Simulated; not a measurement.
# AuCl5Cu, PBE with spin-orbit coupling: a self-consistent calculation at fixed positions

Program: an electronic-structure code (development build), plane waves with its own PAW datasets. The cell is a known structure type with other elements put in, at an estimated volume. It was generated, and needn't be a real material.

## Input

Lengths are in Å, energies in eV and positions fractional. Keys for the starting density, mixing and convergence are left out.

```yaml
crystal:
  lattice:
    - [6.960188, 0.0, 0.0]
    - [0.040421, 6.259769, 0.0]
    - [-0.710603, -1.404686, 4.386754]
  atoms:
    - { symbol: Au, position: [0.0, 0.0, 0.0] }
    - { symbol: Cl, position: [0.1389, 0.2717, 0.8031] }
    - { symbol: Cl, position: [0.8611, 0.7283, 0.1969] }
    - { symbol: Cl, position: [0.5, 0.5, 0.5] }
    - { symbol: Cl, position: [0.686, 0.1416, 0.8871] }
    - { symbol: Cl, position: [0.314, 0.8584, 0.1129] }
    - { symbol: Cu, position: [0.5, 0.5, 0.0] }
kpoints:
  mp_grid: { grid: [3, 3, 4], shift: [0.0, 0.5, 0.0] }
magnetization:
  noncollinear: true
  spin_orbit: true
scf:
  occupations: { method: fermi_dirac }
hamiltonian:
  pseudopotentials: { kind: paw_fr }
  xc: pbe
basis:
  ecutwfc: 420
```

## Result

- Free energy: -25211.7508 eV per cell, -3601.6787 eV per atom (its zero depends on the PAW datasets)
- Energy extrapolated to zero smearing: -25211.6659 eV per cell
- Valence electrons: 73
- k-points at the start of the run: 19
- Spin: spinor wavefunctions, with every site's spin moment under 0.01 μB

Electrons near each atom are the smooth valence density's integral over a sphere (radii in Å: Au 1.40, Cl 1.28, Cu 1.40). The spheres may overlap, only waves up to 11 Å⁻¹ are summed, and the values aren't ionic charges.

| Atom | Electrons |
|---|---|
| Au 1 | 17.67 |
| Cl 2 | 6.10 |
| Cl 3 | 6.10 |
| Cl 4 | 6.18 |
| Cl 5 | 6.13 |
| Cl 6 | 6.13 |
| Cu 7 | 18.14 |

Long-wave Fourier components of the smooth valence density, as its integral over the cell times exp(-iG·r), in electrons:

| h k l | d, Å | Re | Im |
|---|---|---|---|
| 1 0 0 | 6.873 | -3.82 | 0.00 |
| 0 1 0 | 5.962 | -1.06 | 0.00 |
| 1 -1 0 | 4.600 | 33.7 | 0.00 |
| 1 1 0 | 4.412 | 32.4 | 0.00 |
| 0 0 1 | 4.387 | 36.9 | 0.00 |
| 0 1 -1 | 4.197 | -6.69 | 0.00 |
| 1 0 -1 | 3.995 | 0.92 | 0.00 |
| 1 1 -1 | 3.792 | 25.9 | 0.00 |
| 1 0 1 | 3.458 | 2.09 | 0.00 |
| 2 0 0 | 3.436 | 25.0 | 0.00 |
| 1 -1 1 | 3.403 | 12.6 | 0.00 |
| 0 1 1 | 3.110 | 14.3 | 0.00 |
| 2 -1 0 | 3.033 | 1.49 | 0.00 |
| 1 -1 -1 | 2.987 | 24.9 | 0.00 |

This state isn't known to be the ground state.
